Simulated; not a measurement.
# Te4La2Rb2, r2SCAN: a self-consistent calculation at fixed positions

Program: an electronic-structure code (development build), plane waves with its own PAW datasets. The cell is disordered. It was generated, and needn't be a real material.

## Input

Lengths are in Å, energies in eV and positions fractional. Keys for the starting density, mixing and convergence are left out.

```yaml
crystal:
  lattice:
    - [7.698081, -1.091046, -0.095001]
    - [0.347843, 7.054734, -0.293985]
    - [0.087005, 1.008624, 5.93002]
  atoms:
    - { symbol: Te, position: [0.098437, 0.050069, 0.499544] }
    - { symbol: Te, position: [0.197489, 0.737865, 0.152865] }
    - { symbol: Te, position: [0.439144, 0.438555, 0.218549] }
    - { symbol: Te, position: [0.467696, 0.530104, 0.722123] }
    - { symbol: La, position: [0.084888, 0.266278, 0.96696] }
    - { symbol: La, position: [0.819789, 0.804538, 0.882305] }
    - { symbol: Rb, position: [0.562904, 0.979907, 0.351027] }
    - { symbol: Rb, position: [0.847994, 0.463155, 0.43459] }
kpoints:
  mp_grid: { grid: [3, 3, 3], shift: [0.0, 0.0, 0.0] }
magnetization:
  spin_polarized: false
scf:
  occupations: { method: fermi_dirac }
  lower_state_search: "off"
hamiltonian:
  pseudopotentials: { kind: paw }
  xc: r2scan
basis:
  ecutwfc: 500
```

## Result

- Free energy: -47069.0301 eV per cell, -5883.6288 eV per atom (its zero depends on the PAW datasets)
- Energy extrapolated to zero smearing: -47068.9320 eV per cell
- Valence electrons: 104
- k-points at the start of the run: 14
- Spin: not polarised

Electrons near each atom are the smooth valence density's integral over a sphere (radii in Å: Te 1.40, La 1.40, Rb 1.40). The spheres may overlap, only waves up to 11 Å⁻¹ are summed, and the values aren't ionic charges.

| Atom | Electrons |
|---|---|
| Te 1 | 14.12 |
| Te 2 | 14.13 |
| Te 3 | 14.11 |
| Te 4 | 14.08 |
| La 5 | 8.10 |
| La 6 | 8.14 |
| Rb 7 | 7.48 |
| Rb 8 | 7.51 |

Long-wave Fourier components of the smooth valence density, as its integral over the cell times exp(-iG·r), in electrons:

| h k l | d, Å | Re | Im |
|---|---|---|---|
| 1 0 0 | 7.743 | -2.09 | -18.0 |
| 0 1 0 | 6.984 | -12.6 | 5.92 |
| 0 0 1 | 5.967 | -2.37 | -12.6 |
| 1 -1 0 | 5.432 | 25.2 | 2.53 |
| 1 1 0 | 4.971 | 24.3 | -1.10 |
| 0 1 1 | 4.848 | -9.53 | 7.67 |
| 1 0 -1 | 4.749 | 11.5 | -7.09 |
| 1 0 1 | 4.704 | -11.5 | -2.58 |
| 0 1 -1 | 4.279 | -9.88 | 9.58 |
| 1 -1 -1 | 4.244 | 3.24 | -11.4 |
| 1 1 1 | 3.986 | 6.42 | 12.2 |
| 2 0 0 | 3.872 | 14.6 | -4.82 |
| 1 -1 1 | 3.823 | -10.6 | 24.8 |
| 1 1 -1 | 3.672 | -10.8 | 18.7 |

This state isn't known to be the ground state.
